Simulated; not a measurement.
# Cu2As2Cr2, LDA with spin-orbit coupling: a self-consistent calculation at fixed positions

Program: an electronic-structure code (development build), plane waves with its own PAW datasets. The cell is a known structure type with other elements put in, at an estimated volume. It was generated, and needn't be a real material.

## Input

Lengths are in Å, energies in eV and positions fractional. Keys for the starting density, mixing and convergence are left out.

```yaml
crystal:
  lattice:
    - [3.908348, 0.0, 0.0]
    - [0.0, 3.908348, 0.0]
    - [0.0, 0.0, 6.15508]
  atoms:
    - { symbol: Cu, position: [0.0, 0.0, 0.0] }
    - { symbol: Cu, position: [0.5, 0.5, 0.0] }
    - { symbol: As, position: [0.5, 0.0, 0.665] }
    - { symbol: As, position: [0.0, 0.5, 0.335] }
    - { symbol: Cr, position: [0.5, 0.0, 0.25] }
    - { symbol: Cr, position: [0.0, 0.5, 0.75] }
kpoints:
  mp_grid: { grid: [5, 5, 3], shift: [0.5, 0.5, 0.5] }
magnetization:
  noncollinear: true
  spin_orbit: true
scf:
  occupations: { method: cold, width: 0.0287 }
hamiltonian:
  pseudopotentials: { kind: paw_fr }
  xc: lda
basis:
  ecutwfc: 420
```

## Result

- Free energy: -29301.8677 eV per cell, -4883.6446 eV per atom (its zero depends on the PAW datasets)
- Energy extrapolated to zero smearing: -29301.8677 eV per cell
- Valence electrons: 96
- k-points at the start of the run: 12
- Spin: spinor wavefunctions, with every site's spin moment under 0.01 μB

Electrons near each atom are the smooth valence density's integral over a sphere (radii in Å: Cu 1.40, As 1.40, Cr 1.40). The spheres may overlap, only waves up to 11 Å⁻¹ are summed, and the values aren't ionic charges.

| Atom | Electrons |
|---|---|
| Cu 1 | 18.76 |
| Cu 2 | 18.76 |
| As 3 | 13.95 |
| As 4 | 13.95 |
| Cr 5 | 13.33 |
| Cr 6 | 13.33 |

Long-wave Fourier components of the smooth valence density, as its integral over the cell times exp(-iG·r), in electrons:

| h k l | d, Å | Re | Im |
|---|---|---|---|
| 0 0 1 | 6.155 | 21.7 | 0.00 |
| 0 1 1 | 3.299 | 0.00 | -1.60 |
| 0 1 -1 | 3.299 | 0.00 | 1.60 |
| 1 0 1 | 3.299 | 0.00 | 1.60 |
| 1 0 -1 | 3.299 | 0.00 | -1.60 |
| 0 0 2 | 3.078 | 0.71 | 0.00 |
| 1 1 0 | 2.764 | -8.70 | 0.00 |
| 1 -1 0 | 2.764 | -8.70 | 0.00 |
| 1 1 1 | 2.521 | 35.6 | 0.00 |
| 1 1 -1 | 2.521 | 35.6 | 0.00 |
| 1 -1 1 | 2.521 | 35.6 | 0.00 |
| 1 -1 -1 | 2.521 | 35.6 | 0.00 |
| 0 1 2 | 2.418 | 0.00 | -15.0 |
| 0 1 -2 | 2.418 | 0.00 | 15.0 |

A later search on this cell and these settings reached a lower state, so the state above isn't the ground state.
